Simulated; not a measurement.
# CsScS2, PBE: a self-consistent calculation at fixed positions

Program: an electronic-structure code (development build), plane waves with its own PAW datasets. The cell is a known structure type with other elements put in, then strained and with its atoms displaced. It was generated, and needn't be a real material.

## Input

Lengths are in Å, energies in eV and positions fractional. Keys for the starting density, mixing and convergence are left out.

```yaml
crystal:
  lattice:
    - [1.830526, 3.345884, 0.049263]
    - [-1.867971, 3.367502, 0.028858]
    - [0.052717, -2.148856, 7.333547]
  atoms:
    - { symbol: Cs, position: [0.007404, 0.97973, 0.996552] }
    - { symbol: Sc, position: [0.512224, 0.497993, 0.498644] }
    - { symbol: S, position: [0.224973, 0.223367, 0.678182] }
    - { symbol: S, position: [0.767894, 0.77697, 0.317234] }
kpoints:
  mp_grid: { grid: [6, 6, 3], shift: [0.5, 0.0, 0.0] }
magnetization:
  spin_polarized: false
scf:
  occupations: { method: cold, width: 0.0847 }
  lower_state_search: "off"
hamiltonian:
  pseudopotentials: { kind: paw }
  xc: pbe
basis:
  ecutwfc: 420
```

## Result

- Free energy: -9617.0712 eV per cell, -2404.2678 eV per atom (its zero depends on the PAW datasets)
- Energy extrapolated to zero smearing: -9617.0712 eV per cell
- Valence electrons: 32
- k-points at the start of the run: 54
- Spin: not polarised

Electrons near each atom are the smooth valence density's integral over a sphere (radii in Å: Cs 1.40, Sc 1.40, S 1.32). The spheres may overlap, only waves up to 11 Å⁻¹ are summed, and the values aren't ionic charges.

| Atom | Electrons |
|---|---|
| Cs 1 | 6.77 |
| Sc 2 | 9.64 |
| S 3 | 5.47 |
| S 4 | 5.46 |

Long-wave Fourier components of the smooth valence density, as its integral over the cell times exp(-iG·r), in electrons:

| h k l | d, Å | Re | Im |
|---|---|---|---|
| 0 0 1 | 7.358 | -7.00 | 0.01 |
| 0 0 2 | 3.679 | 6.83 | 0.17 |
| 1 1 -1 | 3.306 | -2.32 | 0.71 |
| 1 1 0 | 3.232 | 4.25 | -0.28 |
| 0 1 0 | 3.221 | -2.19 | 0.35 |
| 1 0 0 | 3.199 | -2.36 | 0.37 |
| 0 1 -1 | 3.121 | 4.13 | 0.45 |
| 1 0 -1 | 3.076 | 4.15 | -0.81 |
| 1 1 -2 | 2.837 | 12.8 | -0.42 |
| 1 0 1 | 2.809 | 12.5 | -0.32 |
| 0 1 1 | 2.806 | 12.4 | 0.56 |
| 1 1 1 | 2.703 | -0.43 | 0.67 |
| 0 1 -2 | 2.618 | -0.80 | 0.12 |
| 1 0 -2 | 2.577 | -0.79 | 0.33 |

This state isn't known to be the ground state.
